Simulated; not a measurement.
# Sc2Si4, PBE: a self-consistent calculation at fixed positions

Program: an electronic-structure code (development build), plane waves with its own PAW datasets. The cell is strained, with displaced atoms. It was generated, and needn't be a real material.

## Input

Lengths are in Å, energies in eV and positions fractional. Keys for the starting density, mixing and convergence are left out.

```yaml
crystal:
  lattice:
    - [1.876962, 3.244798, -3.967103]
    - [-1.873946, 3.245962, 0.00238]
    - [1.872468, 3.248014, 3.967613]
  atoms:
    - { symbol: Sc, position: [0.987119, 0.041865, 0.004697] }
    - { symbol: Sc, position: [0.488576, 0.006861, 0.487869] }
    - { symbol: Si, position: [0.42138, 0.3512, 0.904373] }
    - { symbol: Si, position: [0.903642, 0.323161, 0.399397] }
    - { symbol: Si, position: [0.092204, 0.667739, 0.567338] }
    - { symbol: Si, position: [0.56701, 0.694449, 0.074249] }
kpoints:
  mp_grid: { grid: [4, 6, 4], shift: [0.5, 0.0, 0.5] }
magnetization:
  spin_polarized: false
scf:
  occupations: { method: fermi_dirac }
  lower_state_search: "off"
hamiltonian:
  pseudopotentials: { kind: paw }
  xc: pbe
basis:
  ecutwfc: 420
```

## Result

- Free energy: -6816.0005 eV per cell, -1136.0001 eV per atom (its zero depends on the PAW datasets)
- Energy extrapolated to zero smearing: -6815.9486 eV per cell
- Valence electrons: 38
- k-points at the start of the run: 48
- Spin: not polarised

Electrons near each atom are the smooth valence density's integral over a sphere (radii in Å: Sc 1.40, Si 1.40). The spheres may overlap, only waves up to 11 Å⁻¹ are summed, and the values aren't ionic charges.

| Atom | Electrons |
|---|---|
| Sc 1 | 9.62 |
| Sc 2 | 9.63 |
| Si 3 | 4.10 |
| Si 4 | 4.03 |
| Si 5 | 4.01 |
| Si 6 | 4.12 |

Long-wave Fourier components of the smooth valence density, as its integral over the cell times exp(-iG·r), in electrons:

| h k l | d, Å | Re | Im |
|---|---|---|---|
| 1 0 0 | 5.027 | -0.36 | -0.03 |
| 0 0 1 | 5.024 | 0.03 | -1.11 |
| 1 0 -1 | 3.967 | 7.58 | 1.33 |
| 0 1 1 | 3.391 | -0.31 | -2.32 |
| 1 1 0 | 3.387 | 0.33 | -1.49 |
| 1 0 1 | 3.247 | 10.8 | 1.05 |
| 1 1 1 | 3.246 | 10.4 | -0.92 |
| 0 1 0 | 3.246 | 10.7 | -1.92 |
| 1 -1 -1 | 2.514 | 11.3 | 2.15 |
| 0 1 2 | 2.513 | 11.6 | -0.97 |
| 2 0 0 | 2.513 | 11.7 | 1.70 |
| 0 0 2 | 2.512 | 11.7 | 0.67 |
| 2 1 0 | 2.511 | 11.8 | 0.02 |
| 1 1 -1 | 2.511 | 11.7 | -1.19 |

This state isn't known to be the ground state.
